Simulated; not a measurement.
# Ru2Tb, PBE +U: a self-consistent calculation at fixed positions

Program: an electronic-structure code (development build), plane waves with its own PAW datasets. The cell is a known structure type with other elements put in, at an estimated volume. It was generated, and needn't be a real material.

## Input

Lengths are in Å, energies in eV and positions fractional. Keys for the starting density, mixing and convergence are left out.

```yaml
crystal:
  lattice:
    - [0.0, 4.01145696, 0.0]
    - [4.01145696, 0.0, 0.0]
    - [2.00572898, 2.00572898, -4.67347753]
  atoms:
    - { symbol: Ru, position: [0.75, 0.25, 0.5], spin: 2.0 }
    - { symbol: Ru, position: [0.25, 0.75, 0.5], spin: 2.0 }
    - { symbol: Tb, position: [0.0, 0.0, 0.0], spin: 6.0 }
kpoints:
  mp_grid: { grid: [5, 5, 4], shift: [0.0, 0.0, 0.0] }
magnetization:
  spin_polarized: true
scf:
  occupations: { method: fermi_dirac, width: 0.0272 }
  lower_state_search: full
hamiltonian:
  pseudopotentials: { kind: paw }
  xc: pbe
  hubbard:
    projectors: atomic
    sites:
      - { species: Ru, l: d, u: 3.06, j: 0.67 }
      - { species: Tb, l: f, u: 7.3, j: 0.86 }
basis:
  ecutwfc: 420
```

## Result

- Free energy: -21695.6008 eV per cell, -7231.8669 eV per atom (its zero depends on the PAW datasets)
- Energy extrapolated to zero smearing: -21695.5992 eV per cell
- Valence electrons: 51
- k-points at the start of the run: 51 (the crystal's symmetry wasn't imposed)
- Spin: collinear
- Total spin moment of the cell: about 3.3 μB

Electrons near each atom are the smooth valence density's integral over a sphere (radii in Å: Ru 1.40, Tb 1.40). The spheres may overlap, only waves up to 11 Å⁻¹ are summed, and the values aren't ionic charges. The spin moments are the program's own, from other spheres that don't overlap.

| Atom | Electrons | Spin moment, μB |
|---|---|---|
| Ru 1 | 14.90 | -1.46 |
| Ru 2 | 14.89 | -1.52 |
| Tb 3 | 16.63 | 6.17 |

Long-wave Fourier components of the smooth valence density, as its integral over the cell times exp(-iG·r), in electrons:

| h k l | d, Å | Re | Im |
|---|---|---|---|
| 0 0 1 | 4.673 | -10.9 | 0.00 |
| 0 1 1 | 3.686 | 13.1 | 0.01 |
| 1 0 1 | 3.686 | 13.1 | -0.01 |
| 0 1 0 | 3.686 | 13.1 | -0.01 |
| 1 0 0 | 3.686 | 13.1 | 0.01 |
| 1 -1 0 | 2.837 | -7.26 | 0.00 |
| 1 1 1 | 2.837 | -7.27 | 0.00 |
| 0 1 2 | 2.461 | 9.57 | 0.00 |
| 1 0 2 | 2.461 | 9.58 | 0.00 |
| 0 1 -1 | 2.461 | 9.57 | 0.00 |
| 1 0 -1 | 2.461 | 9.58 | 0.00 |
| 1 1 2 | 2.425 | 24.8 | 0.00 |
| 1 -1 1 | 2.425 | 24.8 | 0.00 |
| 1 -1 -1 | 2.425 | 24.8 | 0.00 |

This state isn't known to be the ground state. An open f shell has many self-consistent states, and a run often ends in a higher one.
